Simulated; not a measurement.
# RbIr, HSE06: a self-consistent calculation at fixed positions

Program: an electronic-structure code (development build), plane waves with its own PAW datasets. The cell is a known structure type with other elements put in, at an estimated volume. It was generated, and needn't be a real material.

## Input

Lengths are in Å, energies in eV and positions fractional. Keys for the starting density, mixing and convergence are left out.

```yaml
crystal:
  lattice:
    - [0.0, 3.20084489, 3.20084489]
    - [3.20084489, 0.0, 3.20084489]
    - [3.20084489, 3.20084489, 0.0]
  atoms:
    - { symbol: Rb, position: [0.0, 0.0, 0.0] }
    - { symbol: Ir, position: [0.5, 0.5, 0.5] }
kpoints:
  mp_grid: { grid: [3, 3, 3], shift: [0, 0, 0] }
magnetization:
  spin_polarized: false
scf:
  occupations: { method: fermi_dirac }
hamiltonian:
  pseudopotentials: { kind: paw }
  xc: hse06
basis:
  ecutwfc: 420
```

## Result

The hybrid ran on the mesh above. Its free energy and density were then corrected to a 5×5×5 mesh, by adding the change that a PBE run showed between the two meshes.

- Free energy: -15201.2643 eV per cell, -7600.6322 eV per atom (its zero depends on the PAW datasets)
- Valence electrons: 26
- k-points at the start of the run: 4
- Spin: not polarised

Electrons near each atom are the smooth valence density's integral over a sphere (radii in Å: Rb 1.40, Ir 1.40). The spheres may overlap, only waves up to 11 Å⁻¹ are summed, and the values aren't ionic charges.

| Atom | Electrons |
|---|---|
| Rb 1 | 7.51 |
| Ir 2 | 15.64 |

Long-wave Fourier components of the smooth valence density, as its integral over the cell times exp(-iG·r), in electrons:

| h k l | d, Å | Re | Im |
|---|---|---|---|
| 0 1 0 | 3.696 | -6.70 | 0.00 |
| 1 0 0 | 3.696 | -6.70 | 0.00 |
| 0 0 1 | 3.696 | -6.70 | 0.00 |
| 1 1 1 | 3.696 | -6.70 | 0.00 |
| 0 1 1 | 3.201 | 15.1 | 0.00 |
| 1 0 1 | 3.201 | 15.1 | 0.00 |
| 1 1 0 | 3.201 | 15.1 | 0.00 |
| 1 2 1 | 2.263 | 9.69 | 0.00 |
| 2 1 1 | 2.263 | 9.69 | 0.00 |
| 0 1 -1 | 2.263 | 9.69 | 0.00 |
| 1 0 -1 | 2.263 | 9.69 | 0.00 |
| 1 1 2 | 2.263 | 9.69 | 0.00 |
| 1 -1 0 | 2.263 | 9.69 | 0.00 |
| 1 2 0 | 1.930 | -3.78 | 0.00 |

A later search on this cell and these settings reached a state 196 meV per atom lower, so the state above isn't the ground state.
